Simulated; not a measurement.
# Mn4As3Zn2, BLYP: a self-consistent calculation at fixed positions

Program: an electronic-structure code (development build), plane waves with its own PAW datasets. The cell is a crystal's, with a point defect. It was generated, and needn't be a real material.

## Input

Lengths are in Å, energies in eV and positions fractional. Keys for the starting density, mixing and convergence are left out.

```yaml
crystal:
  lattice:
    - [6.252583, 3.303901, 0.022829]
    - [-2.081277, 3.298849, 0.013574]
    - [0.007419, 0.029414, 6.468949]
  atoms:
    - { symbol: Mn, position: [0.157697, 0.523902, 0.367202] }
    - { symbol: Mn, position: [0.656596, 0.001086, 0.37] }
    - { symbol: Mn, position: [0.334734, 0.006875, 0.640066] }
    - { symbol: Mn, position: [0.835887, 0.511509, 0.633901] }
    - { symbol: As, position: [0.161418, 0.491658, 0.780457] }
    - { symbol: As, position: [0.668045, 0.996665, 0.771938] }
    - { symbol: As, position: [0.838401, 0.505144, 0.232246] }
    - { symbol: Zn, position: [0.99834, 0.009665, 0.995707] }
    - { symbol: Zn, position: [0.49736, 0.499318, 0.995503] }
kpoints:
  mp_grid: { grid: [3, 5, 3], shift: [0.0, 0.5, 0.0] }
magnetization:
  spin_polarized: false
scf:
  occupations: { method: fermi_dirac }
  lower_state_search: "off"
hamiltonian:
  pseudopotentials: { kind: paw }
  xc: blyp
basis:
  ecutwfc: 420
```

## Result

- Free energy: -36875.5224 eV per cell, -4097.2803 eV per atom (its zero depends on the PAW datasets)
- Energy extrapolated to zero smearing: -36875.1930 eV per cell
- Valence electrons: 129
- k-points at the start of the run: 23
- Spin: not polarised

Electrons near each atom are the smooth valence density's integral over a sphere (radii in Å: Mn 1.40, As 1.40, Zn 1.40). The spheres may overlap, only waves up to 11 Å⁻¹ are summed, and the values aren't ionic charges.

| Atom | Electrons |
|---|---|
| Mn 1 | 14.09 |
| Mn 2 | 14.23 |
| Mn 3 | 14.33 |
| Mn 4 | 14.46 |
| As 5 | 14.25 |
| As 6 | 14.28 |
| As 7 | 14.25 |
| Zn 8 | 11.14 |
| Zn 9 | 11.04 |

Long-wave Fourier components of the smooth valence density, as its integral over the cell times exp(-iG·r), in electrons:

| h k l | d, Å | Re | Im |
|---|---|---|---|
| 1 0 0 | 7.051 | 7.76 | 11.8 |
| 0 0 1 | 6.469 | -8.74 | 14.5 |
| 1 0 1 | 4.783 | 11.4 | -6.17 |
| 1 0 -1 | 4.750 | -9.37 | 6.51 |
| 0 1 0 | 3.889 | -11.4 | 1.43 |
| 2 0 0 | 3.525 | -17.1 | -9.87 |
| 1 -1 0 | 3.522 | -22.3 | 8.25 |
| 0 1 1 | 3.344 | -0.08 | 9.17 |
| 0 1 -1 | 3.322 | -3.30 | -12.9 |
| 1 1 0 | 3.300 | -22.7 | 9.65 |
| 0 0 2 | 3.234 | -17.6 | 5.62 |
| 2 0 1 | 3.105 | 25.9 | -6.72 |
| 1 -1 -1 | 3.097 | 30.3 | 5.66 |
| 1 -1 1 | 3.089 | 29.9 | 1.60 |

This state isn't known to be the ground state.
